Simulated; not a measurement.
# Mg2Sb2Sr, PBE: a self-consistent calculation at fixed positions

Program: an electronic-structure code (development build), plane waves with its own PAW datasets. The cell is strained, with displaced atoms. It was generated, and needn't be a real material.

## Input

Lengths are in Å, energies in eV and positions fractional. Keys for the starting density, mixing and convergence are left out.

```yaml
crystal:
  lattice:
    - [4.640019, -0.024245, 0.003716]
    - [-2.341006, 4.158553, -0.004519]
    - [0.006191, -0.005119, 7.797502]
  atoms:
    - { symbol: Mg, position: [0.339124, 0.684911, 0.621679] }
    - { symbol: Mg, position: [0.671232, 0.330494, 0.368987] }
    - { symbol: Sb, position: [0.363205, 0.665138, 0.250023] }
    - { symbol: Sb, position: [0.680652, 0.323312, 0.740166] }
    - { symbol: Sr, position: [0.008522, 0.973211, 0.994241] }
kpoints:
  mp_grid: { grid: [5, 4, 3], shift: [0.5, 0.5, 0.5] }
magnetization:
  spin_polarized: false
scf:
  occupations: { method: fermi_dirac }
  lower_state_search: "off"
hamiltonian:
  pseudopotentials: { kind: paw }
  xc: pbe
basis:
  ecutwfc: 420
```

## Result

- Free energy: -20364.5703 eV per cell, -4072.9141 eV per atom (its zero depends on the PAW datasets)
- Energy extrapolated to zero smearing: -20364.5703 eV per cell
- Valence electrons: 60
- k-points at the start of the run: 30
- Spin: not polarised

Electrons near each atom are the smooth valence density's integral over a sphere (radii in Å: Mg 1.40, Sb 1.40, Sr 1.40). The spheres may overlap, only waves up to 11 Å⁻¹ are summed, and the values aren't ionic charges.

| Atom | Electrons |
|---|---|
| Mg 1 | 8.89 |
| Mg 2 | 8.89 |
| Sb 3 | 13.27 |
| Sb 4 | 13.28 |
| Sr 5 | 8.01 |

Long-wave Fourier components of the smooth valence density, as its integral over the cell times exp(-iG·r), in electrons:

| h k l | d, Å | Re | Im |
|---|---|---|---|
| 0 0 1 | 7.798 | -5.27 | -0.10 |
| 0 1 0 | 4.146 | -11.6 | 1.00 |
| 1 -1 0 | 4.067 | -13.2 | 0.36 |
| 1 0 0 | 4.032 | -13.7 | 1.59 |
| 0 0 2 | 3.899 | -15.9 | -0.91 |
| 0 1 -1 | 3.663 | 2.12 | -0.47 |
| 0 1 1 | 3.659 | 19.0 | 2.50 |
| 1 -1 1 | 3.609 | 20.5 | -3.80 |
| 1 -1 -1 | 3.603 | 2.98 | 1.97 |
| 1 0 1 | 3.582 | 3.52 | 1.65 |
| 1 0 -1 | 3.580 | 18.8 | -3.19 |
| 0 1 -2 | 2.842 | 1.10 | 1.51 |
| 0 1 2 | 2.838 | 23.8 | 1.83 |
| 1 -1 2 | 2.817 | 22.8 | -0.54 |

This state isn't known to be the ground state.
